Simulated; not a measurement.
# CeNaSe2, PBE: a self-consistent calculation at fixed positions

Program: an electronic-structure code (development build), plane waves with its own PAW datasets. The cell is a known structure type with other elements put in, then strained and with its atoms displaced. It was generated, and needn't be a real material.

## Input

Lengths are in Å, energies in eV and positions fractional. Keys for the starting density, mixing and convergence are left out.

```yaml
crystal:
  lattice:
    - [2.07085, 3.596312, -0.000466]
    - [-2.083874, 3.603832, 0.00176]
    - [0.000543, -2.39877, 7.137267]
  atoms:
    - { symbol: Ce, position: [0.096684, 0.971176, 0.977936] }
    - { symbol: Na, position: [0.454955, 0.549564, 0.491601] }
    - { symbol: Se, position: [0.303523, 0.207565, 0.760052] }
    - { symbol: Se, position: [0.664175, 0.89129, 0.255749] }
kpoints:
  mp_grid: { grid: [5, 5, 3], shift: [0.0, 0.5, 0.5] }
magnetization:
  spin_polarized: false
scf:
  occupations: { method: fermi_dirac }
  lower_state_search: "off"
hamiltonian:
  pseudopotentials: { kind: paw }
  xc: pbe
basis:
  ecutwfc: 420
```

## Result

- Free energy: -19005.7201 eV per cell, -4751.4300 eV per atom (its zero depends on the PAW datasets)
- Energy extrapolated to zero smearing: -19005.5738 eV per cell
- Valence electrons: 53
- k-points at the start of the run: 38
- Spin: not polarised

Electrons near each atom are the smooth valence density's integral over a sphere (radii in Å: Ce 1.40, Na 1.40, Se 1.40). The spheres may overlap, only waves up to 11 Å⁻¹ are summed, and the values aren't ionic charges.

| Atom | Electrons |
|---|---|
| Ce 1 | 9.43 |
| Na 2 | 8.30 |
| Se 3 | 15.20 |
| Se 4 | 15.12 |

Long-wave Fourier components of the smooth valence density, as its integral over the cell times exp(-iG·r), in electrons:

| h k l | d, Å | Re | Im |
|---|---|---|---|
| 0 0 1 | 7.138 | 1.83 | 0.85 |
| 0 0 2 | 3.569 | -11.4 | 4.82 |
| 0 1 0 | 3.555 | 11.7 | -0.81 |
| 1 1 -1 | 3.550 | -5.79 | -2.00 |
| 1 0 0 | 3.543 | -12.2 | -6.39 |
| 0 1 -1 | 3.415 | -6.87 | 2.84 |
| 1 1 0 | 3.413 | -10.9 | 2.33 |
| 1 0 -1 | 3.407 | -10.5 | -5.50 |
| 0 1 1 | 2.991 | 28.1 | -6.77 |
| 1 1 -2 | 2.987 | 31.4 | -6.16 |
| 1 0 1 | 2.982 | 29.8 | 1.17 |
| 1 1 1 | 2.756 | -0.21 | -1.97 |
| 0 1 -2 | 2.756 | -13.4 | 4.72 |
| 1 0 -2 | 2.754 | 4.20 | -2.62 |

This state isn't known to be the ground state.
